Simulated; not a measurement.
# Cu2Mn2Se4, PBE: a self-consistent calculation at fixed positions

Program: an electronic-structure code (development build), plane waves with its own PAW datasets. The cell is a known structure type with other elements put in, then strained and with its atoms displaced. It was generated, and needn't be a real material.

## Input

Lengths are in Å, energies in eV and positions fractional. Keys for the starting density, mixing and convergence are left out.

```yaml
crystal:
  lattice:
    - [0.15777, 5.51547, -0.066536]
    - [5.554673, 0.15777, -0.006639]
    - [2.862891, 2.903468, -5.760514]
  atoms:
    - { symbol: Cu, position: [0.009806, 0.958094, 0.999179] }
    - { symbol: Cu, position: [0.760133, 0.234563, 0.5174] }
    - { symbol: Mn, position: [0.527633, 0.456261, 0.006003] }
    - { symbol: Mn, position: [0.19356, 0.722101, 0.524801] }
    - { symbol: Se, position: [0.369429, 0.375773, 0.735894] }
    - { symbol: Se, position: [0.630257, 0.08721, 0.283106] }
    - { symbol: Se, position: [0.863629, 0.898524, 0.76911] }
    - { symbol: Se, position: [0.086852, 0.577775, 0.316463] }
kpoints:
  mp_grid: { grid: [4, 4, 3], shift: [0.0, 0.5, 0.5] }
magnetization:
  spin_polarized: false
scf:
  occupations: { method: fermi_dirac }
  lower_state_search: "off"
hamiltonian:
  pseudopotentials: { kind: paw }
  xc: pbe
basis:
  ecutwfc: 420
```

## Result

- Free energy: -42922.7665 eV per cell, -5365.3458 eV per atom (its zero depends on the PAW datasets)
- Energy extrapolated to zero smearing: -42922.5704 eV per cell
- Valence electrons: 132
- k-points at the start of the run: 24
- Spin: not polarised

Electrons near each atom are the smooth valence density's integral over a sphere (radii in Å: Cu 1.40, Mn 1.40, Se 1.40). The spheres may overlap, only waves up to 11 Å⁻¹ are summed, and the values aren't ionic charges.

| Atom | Electrons |
|---|---|
| Cu 1 | 18.55 |
| Cu 2 | 18.93 |
| Mn 3 | 14.12 |
| Mn 4 | 14.58 |
| Se 5 | 15.11 |
| Se 6 | 15.04 |
| Se 7 | 15.28 |
| Se 8 | 15.27 |

Long-wave Fourier components of the smooth valence density, as its integral over the cell times exp(-iG·r), in electrons:

| h k l | d, Å | Re | Im |
|---|---|---|---|
| 0 0 1 | 5.723 | -7.99 | 4.91 |
| 1 0 1 | 5.009 | 1.05 | -1.35 |
| 0 1 1 | 4.995 | 9.45 | 7.18 |
| 0 1 0 | 4.990 | 4.31 | -5.51 |
| 1 0 0 | 4.918 | 11.8 | 9.29 |
| 1 1 1 | 4.025 | 0.73 | 3.33 |
| 1 -1 0 | 3.802 | -1.45 | -2.48 |
| 1 1 2 | 3.321 | 44.3 | -41.6 |
| 1 1 0 | 3.264 | 42.3 | 54.0 |
| 1 -1 1 | 3.189 | 56.6 | 29.0 |
| 1 0 2 | 3.171 | 7.69 | 8.89 |
| 0 1 2 | 3.146 | -4.04 | 0.87 |
| 1 -1 -1 | 3.144 | 55.1 | -49.7 |
| 0 1 -1 | 3.142 | 8.19 | 4.81 |

This state isn't known to be the ground state.
